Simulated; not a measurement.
# BaTiY2O5, PBE: a self-consistent calculation at fixed positions

Program: an electronic-structure code (development build), plane waves with its own PAW datasets. The cell is a known structure type with other elements put in, then strained and with its atoms displaced. It was generated, and needn't be a real material.

## Input

Lengths are in Å, energies in eV and positions fractional. Keys for the starting density, mixing and convergence are left out.

```yaml
crystal:
  lattice:
    - [-0.022783, 5.819307, 0.047329]
    - [3.832747, -0.014868, 0.01117]
    - [1.888177, 2.855753, -5.765938]
  atoms:
    - { symbol: Ba, position: [0.989316, 0.99759, 0.990367] }
    - { symbol: Ti, position: [0.508158, 0.489856, 0.989695] }
    - { symbol: "Y", position: [0.681981, 0.220061, 0.606319] }
    - { symbol: "Y", position: [0.296575, 0.795131, 0.40478] }
    - { symbol: O, position: [0.090452, 0.357841, 0.292793] }
    - { symbol: O, position: [0.586486, 0.37196, 0.295802] }
    - { symbol: O, position: [0.885589, 0.617319, 0.712494] }
    - { symbol: O, position: [0.419074, 0.671962, 0.703831] }
    - { symbol: O, position: [0.524177, 0.022216, 0.990613] }
kpoints:
  mp_grid: { grid: [4, 5, 3], shift: [0.0, 0.5, 0.0] }
magnetization:
  spin_polarized: false
scf:
  occupations: { method: fermi_dirac }
  lower_state_search: "off"
hamiltonian:
  pseudopotentials: { kind: paw }
  xc: pbe
basis:
  ecutwfc: 420
```

## Result

- Free energy: -18997.8928 eV per cell, -2110.8770 eV per atom (its zero depends on the PAW datasets)
- Energy extrapolated to zero smearing: -18997.8157 eV per cell
- Valence electrons: 74
- k-points at the start of the run: 31
- Spin: not polarised

Electrons near each atom are the smooth valence density's integral over a sphere (radii in Å: Ba 1.40, Ti 1.40, Y 1.40, O 0.95). The spheres may overlap, only waves up to 11 Å⁻¹ are summed, and the values aren't ionic charges.

| Atom | Electrons |
|---|---|
| Ba 1 | 7.41 |
| Ti 2 | 11.78 |
| Y 3 | 9.09 |
| Y 4 | 8.93 |
| O 5 | 5.61 |
| O 6 | 5.65 |
| O 7 | 5.66 |
| O 8 | 5.68 |
| O 9 | 5.86 |

Long-wave Fourier components of the smooth valence density, as its integral over the cell times exp(-iG·r), in electrons:

| h k l | d, Å | Re | Im |
|---|---|---|---|
| 0 0 1 | 5.795 | 3.00 | 1.93 |
| 1 0 0 | 5.234 | -15.1 | 2.28 |
| 1 0 1 | 5.167 | -13.7 | 0.43 |
| 0 1 0 | 3.645 | -8.56 | -1.08 |
| 0 1 1 | 3.632 | -5.18 | -0.98 |
| 1 0 -1 | 3.243 | 2.63 | 3.29 |
| 1 -1 0 | 3.212 | -4.57 | -1.81 |
| 1 0 2 | 3.195 | 0.74 | 0.02 |
| 1 1 1 | 3.189 | -2.53 | 2.32 |
| 2 0 1 | 2.909 | 7.35 | -0.61 |
| 0 0 2 | 2.897 | 2.42 | 1.87 |
| 1 -1 -1 | 2.814 | 12.4 | 0.97 |
| 1 1 0 | 2.810 | 13.3 | -0.79 |
| 1 -1 1 | 2.805 | 14.2 | -0.76 |

This state isn't known to be the ground state.
